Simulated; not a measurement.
# K2Na2Al2O7, r2SCAN: a self-consistent calculation at fixed positions

Program: an electronic-structure code (development build), plane waves with its own PAW datasets. The cell is a known structure type with other elements put in, then strained and with its atoms displaced. It was generated, and needn't be a real material.

## Input

Lengths are in Å, energies in eV and positions fractional. Keys for the starting density, mixing and convergence are left out.

```yaml
crystal:
  lattice:
    - [5.651538, -0.009987, -0.016576]
    - [-2.834418, 4.890272, 0.011587]
    - [-0.023676, 0.005441, 8.098305]
  atoms:
    - { symbol: K, position: [0.34937, 0.661027, 0.591036] }
    - { symbol: K, position: [0.660973, 0.331468, 0.407431] }
    - { symbol: Na, position: [0.328596, 0.659517, 0.164342] }
    - { symbol: Na, position: [0.667674, 0.334262, 0.844244] }
    - { symbol: Al, position: [0.991612, 0.010452, 0.216228] }
    - { symbol: Al, position: [0.983669, 0.993291, 0.787767] }
    - { symbol: O, position: [0.173439, 0.827111, 0.291162] }
    - { symbol: O, position: [0.154105, 0.318435, 0.291529] }
    - { symbol: O, position: [0.655706, 0.818916, 0.291039] }
    - { symbol: O, position: [0.827138, 0.176607, 0.712089] }
    - { symbol: O, position: [0.346317, 0.185912, 0.709722] }
    - { symbol: O, position: [0.825166, 0.651425, 0.710358] }
    - { symbol: O, position: [0.004065, 0.011476, 0.991496] }
kpoints:
  mp_grid: { grid: [4, 4, 3], shift: [0.5, 0.0, 0.0] }
magnetization:
  spin_polarized: false
scf:
  occupations: { method: fermi_dirac }
  lower_state_search: "off"
hamiltonian:
  pseudopotentials: { kind: paw }
  xc: r2scan
basis:
  ecutwfc: 500
```

## Result

- Free energy: -11122.5162 eV per cell, -855.5782 eV per atom (its zero depends on the PAW datasets)
- Energy extrapolated to zero smearing: -11122.2624 eV per cell
- Valence electrons: 84
- k-points at the start of the run: 24
- Spin: not polarised

Electrons near each atom are the smooth valence density's integral over a sphere (radii in Å: K 1.40, Na 1.40, Al 1.40, O 0.95). The spheres may overlap, only waves up to 11 Å⁻¹ are summed, and the values aren't ionic charges.

| Atom | Electrons |
|---|---|
| K 1 | 7.83 |
| K 2 | 7.83 |
| Na 3 | 9.31 |
| Na 4 | 9.39 |
| Al 5 | 4.49 |
| Al 6 | 4.42 |
| O 7 | 5.54 |
| O 8 | 5.69 |
| O 9 | 5.62 |
| O 10 | 5.60 |
| O 11 | 5.53 |
| O 12 | 5.60 |
| O 13 | 5.79 |

Long-wave Fourier components of the smooth valence density, as its integral over the cell times exp(-iG·r), in electrons:

| h k l | d, Å | Re | Im |
|---|---|---|---|
| 0 0 1 | 8.098 | -6.65 | 0.03 |
| 1 -1 0 | 4.899 | -0.21 | 0.80 |
| 0 1 0 | 4.885 | -2.66 | -1.44 |
| 1 0 0 | 4.885 | -2.12 | 0.64 |
| 1 -1 -1 | 4.203 | -8.77 | -0.58 |
| 1 0 -1 | 4.191 | 21.8 | 0.49 |
| 0 1 1 | 4.186 | 20.7 | -1.15 |
| 1 -1 1 | 4.181 | 19.5 | 0.13 |
| 0 1 -1 | 4.181 | -8.10 | 0.02 |
| 1 0 1 | 4.175 | -7.88 | -0.48 |
| 0 0 2 | 4.049 | -25.5 | 1.40 |
| 1 -1 -2 | 3.130 | -13.8 | -0.18 |
| 1 0 -2 | 3.124 | 15.5 | -0.89 |
| 0 1 2 | 3.119 | 16.4 | 1.02 |

This state isn't known to be the ground state.
